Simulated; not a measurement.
# Cu2Mn2Si2, r2SCAN: a self-consistent calculation at fixed positions

Program: an electronic-structure code (development build), plane waves with its own PAW datasets. The cell is a known structure type with other elements put in, at an estimated volume. It was generated, and needn't be a real material.

## Input

Lengths are in Å, energies in eV and positions fractional. Keys for the starting density, mixing and convergence are left out.

```yaml
crystal:
  lattice:
    - [3.825364, 0.0, 0.0]
    - [-1.912682, 3.312865, 0.0]
    - [0.0, 0.0, 6.870342]
  atoms:
    - { symbol: Cu, position: [0.3333, 0.6667, 0.25] }
    - { symbol: Cu, position: [0.6666, 0.3333, 0.75] }
    - { symbol: Mn, position: [0.0, 0.0, 0.0] }
    - { symbol: Mn, position: [0.0, 0.0, 0.5] }
    - { symbol: Si, position: [0.3333, 0.6667, 0.75] }
    - { symbol: Si, position: [0.6666, 0.3333, 0.25] }
kpoints:
  mp_grid: { grid: [5, 5, 3], shift: [0.0, 0.0, 0.5] }
magnetization:
  spin_polarized: false
scf:
  occupations: { method: fermi_dirac }
  lower_state_search: "off"
hamiltonian:
  pseudopotentials: { kind: paw }
  xc: r2scan
basis:
  ecutwfc: 500
```

## Result

- Free energy: -22344.3371 eV per cell, -3724.0562 eV per atom (its zero depends on the PAW datasets)
- Energy extrapolated to zero smearing: -22344.1712 eV per cell
- Valence electrons: 76
- k-points at the start of the run: 18
- Spin: not polarised

Electrons near each atom are the smooth valence density's integral over a sphere (radii in Å: Cu 1.40, Mn 1.40, Si 1.40). The spheres may overlap, only waves up to 11 Å⁻¹ are summed, and the values aren't ionic charges.

| Atom | Electrons |
|---|---|
| Cu 1 | 19.07 |
| Cu 2 | 19.07 |
| Mn 3 | 14.17 |
| Mn 4 | 14.17 |
| Si 5 | 3.61 |
| Si 6 | 3.61 |

Long-wave Fourier components of the smooth valence density, as its integral over the cell times exp(-iG·r), in electrons:

| h k l | d, Å | Re | Im |
|---|---|---|---|
| 0 0 2 | 3.435 | -11.3 | 0.00 |
| 0 1 0 | 3.313 | 5.41 | 0.00 |
| 1 0 0 | 3.313 | 5.40 | -0.01 |
| 1 -1 0 | 3.313 | 5.40 | -0.01 |
| 0 1 1 | 2.984 | 23.4 | 0.00 |
| 0 1 -1 | 2.984 | -23.4 | 0.00 |
| 1 0 1 | 2.984 | -23.4 | -0.01 |
| 1 0 -1 | 2.984 | 23.4 | 0.01 |
| 1 -1 1 | 2.984 | 23.4 | 0.01 |
| 1 -1 -1 | 2.984 | -23.4 | -0.01 |
| 0 1 2 | 2.385 | 30.8 | 0.00 |
| 0 1 -2 | 2.385 | 30.8 | 0.00 |
| 1 0 2 | 2.385 | 30.8 | 0.00 |
| 1 0 -2 | 2.385 | 30.8 | 0.00 |

This state isn't known to be the ground state.
